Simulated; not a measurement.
# O4Ba2Zr, a composed functional: a self-consistent calculation at fixed positions

Program: an electronic-structure code (development build), plane waves with its own PAW datasets. The cell matches entry 1534861 of the Crystallography Open Database, at 0.977 times its volume per atom.

## Input

Lengths are in Å, energies in eV and positions fractional. Keys for the starting density, mixing and convergence are left out.

```yaml
crystal:
  lattice:
    - [0.0, 4.172623, 0.0]
    - [4.172623, 0.0, 0.0]
    - [2.086312, 2.086312, -6.741995]
  atoms:
    - { symbol: O, position: [0.172, 0.172, 0.656] }
    - { symbol: O, position: [0.828, 0.828, 0.344] }
    - { symbol: Ba, position: [0.3524, 0.3524, 0.2952] }
    - { symbol: Ba, position: [0.6476, 0.6476, 0.7048] }
    - { symbol: Zr, position: [0.0, 0.0, 0.0] }
    - { symbol: O, position: [0.5, 0.0, 0.0] }
    - { symbol: O, position: [0.0, 0.5, 0.0] }
kpoints:
  mp_grid: { grid: [3, 3, 2], shift: [0, 0, 0] }
magnetization:
  spin_polarized: false
scf:
  occupations: { method: fermi_dirac }
hamiltonian:
  pseudopotentials: { kind: paw }
  xc:
    exchange: hjs_pbesol
    correlation: pbesol
    exx: { coeff: 0.3, omega: 0.275 }
basis:
  ecutwfc: 420
```

## Result

The hybrid ran on the mesh above. Its free energy and density were then corrected to a 5×5×3 mesh, by adding the change that a PBEsol run showed between the two meshes.

- Free energy: -18205.7605 eV per cell, -2600.8229 eV per atom (its zero depends on the PAW datasets)
- Valence electrons: 56
- k-points at the start of the run: 8
- Spin: not polarised

Electrons near each atom are the smooth valence density's integral over a sphere (radii in Å: O 0.95, Ba 1.40, Zr 1.40). The spheres may overlap, only waves up to 11 Å⁻¹ are summed, and the values aren't ionic charges.

| Atom | Electrons |
|---|---|
| O 1 | 5.63 |
| O 2 | 5.63 |
| Ba 3 | 7.41 |
| Ba 4 | 7.41 |
| Zr 5 | 10.19 |
| O 6 | 5.77 |
| O 7 | 5.77 |

Long-wave Fourier components of the smooth valence density, as its integral over the cell times exp(-iG·r), in electrons:

| h k l | d, Å | Re | Im |
|---|---|---|---|
| 0 0 1 | 6.742 | 10.7 | 0.00 |
| 0 1 0 | 3.986 | 6.24 | 0.00 |
| 0 1 1 | 3.986 | 6.24 | 0.00 |
| 1 0 0 | 3.986 | 6.24 | 0.00 |
| 1 0 1 | 3.986 | 6.24 | 0.00 |
| 0 0 2 | 3.371 | 5.43 | 0.00 |
| 0 1 2 | 3.058 | 3.29 | 0.00 |
| 0 1 -1 | 3.058 | 3.29 | 0.00 |
| 1 0 2 | 3.058 | 3.29 | 0.00 |
| 1 0 -1 | 3.058 | 3.29 | 0.00 |
| 1 1 1 | 2.950 | 12.5 | 0.00 |
| 1 -1 0 | 2.950 | 12.5 | 0.00 |
| 1 1 0 | 2.703 | -9.68 | 0.00 |
| 1 1 2 | 2.703 | -9.68 | 0.00 |

This state isn't known to be the ground state.
